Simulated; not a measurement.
# Ba2Cd2Br2F2, PBE: a self-consistent calculation at fixed positions

Program: an electronic-structure code (development build), plane waves with its own PAW datasets. The cell is a known structure type with other elements put in, at an estimated volume. It was generated, and needn't be a real material.

## Input

Lengths are in Å, energies in eV and positions fractional. Keys for the starting density, mixing and convergence are left out.

```yaml
crystal:
  lattice:
    - [4.628404, 0.0, 0.0]
    - [0.0, 4.628404, 0.0]
    - [0.0, 0.0, 9.844656]
  atoms:
    - { symbol: Ba, position: [0.25, 0.25, 0.35865] }
    - { symbol: Ba, position: [0.75, 0.75, 0.64135] }
    - { symbol: Cd, position: [0.25, 0.75, 0.0] }
    - { symbol: Cd, position: [0.75, 0.25, 0.0] }
    - { symbol: Br, position: [0.25, 0.25, 0.81486] }
    - { symbol: Br, position: [0.75, 0.75, 0.18514] }
    - { symbol: F, position: [0.25, 0.75, 0.5] }
    - { symbol: F, position: [0.75, 0.25, 0.5] }
kpoints:
  mp_grid: { grid: [4, 4, 2], shift: [0.5, 0.5, 0.0] }
magnetization:
  spin_polarized: false
scf:
  occupations: { method: fermi_dirac }
  lower_state_search: "off"
hamiltonian:
  pseudopotentials: { kind: paw }
  xc: pbe
basis:
  ecutwfc: 420
```

## Result

- Free energy: -35599.9598 eV per cell, -4449.9950 eV per atom (its zero depends on the PAW datasets)
- Energy extrapolated to zero smearing: -35599.9083 eV per cell
- Valence electrons: 88
- k-points at the start of the run: 6
- Spin: not polarised

Electrons near each atom are the smooth valence density's integral over a sphere (radii in Å: Ba 1.40, Cd 1.40, Br 1.40, F 0.96). The spheres may overlap, only waves up to 11 Å⁻¹ are summed, and the values aren't ionic charges.

| Atom | Electrons |
|---|---|
| Ba 1 | 7.32 |
| Ba 2 | 7.32 |
| Cd 3 | 18.73 |
| Cd 4 | 18.73 |
| Br 5 | 6.11 |
| Br 6 | 6.11 |
| F 7 | 6.69 |
| F 8 | 6.69 |

Long-wave Fourier components of the smooth valence density, as its integral over the cell times exp(-iG·r), in electrons:

| h k l | d, Å | Re | Im |
|---|---|---|---|
| 0 0 1 | 9.845 | 18.7 | 0.00 |
| 0 0 2 | 4.922 | 37.4 | 0.00 |
| 0 1 1 | 4.189 | -0.12 | 0.00 |
| 0 1 -1 | 4.189 | 0.12 | 0.00 |
| 1 0 1 | 4.189 | -0.12 | 0.00 |
| 1 0 -1 | 4.189 | 0.12 | 0.00 |
| 0 1 2 | 3.372 | 13.1 | 0.00 |
| 0 1 -2 | 3.372 | -13.1 | 0.00 |
| 1 0 2 | 3.372 | 13.1 | 0.00 |
| 1 0 -2 | 3.372 | -13.1 | 0.00 |
| 0 0 3 | 3.282 | 17.9 | 0.00 |
| 1 1 0 | 3.273 | 25.4 | 0.00 |
| 1 -1 0 | 3.273 | -25.4 | 0.00 |
| 1 1 1 | 3.106 | 18.5 | 0.00 |

This state isn't known to be the ground state.
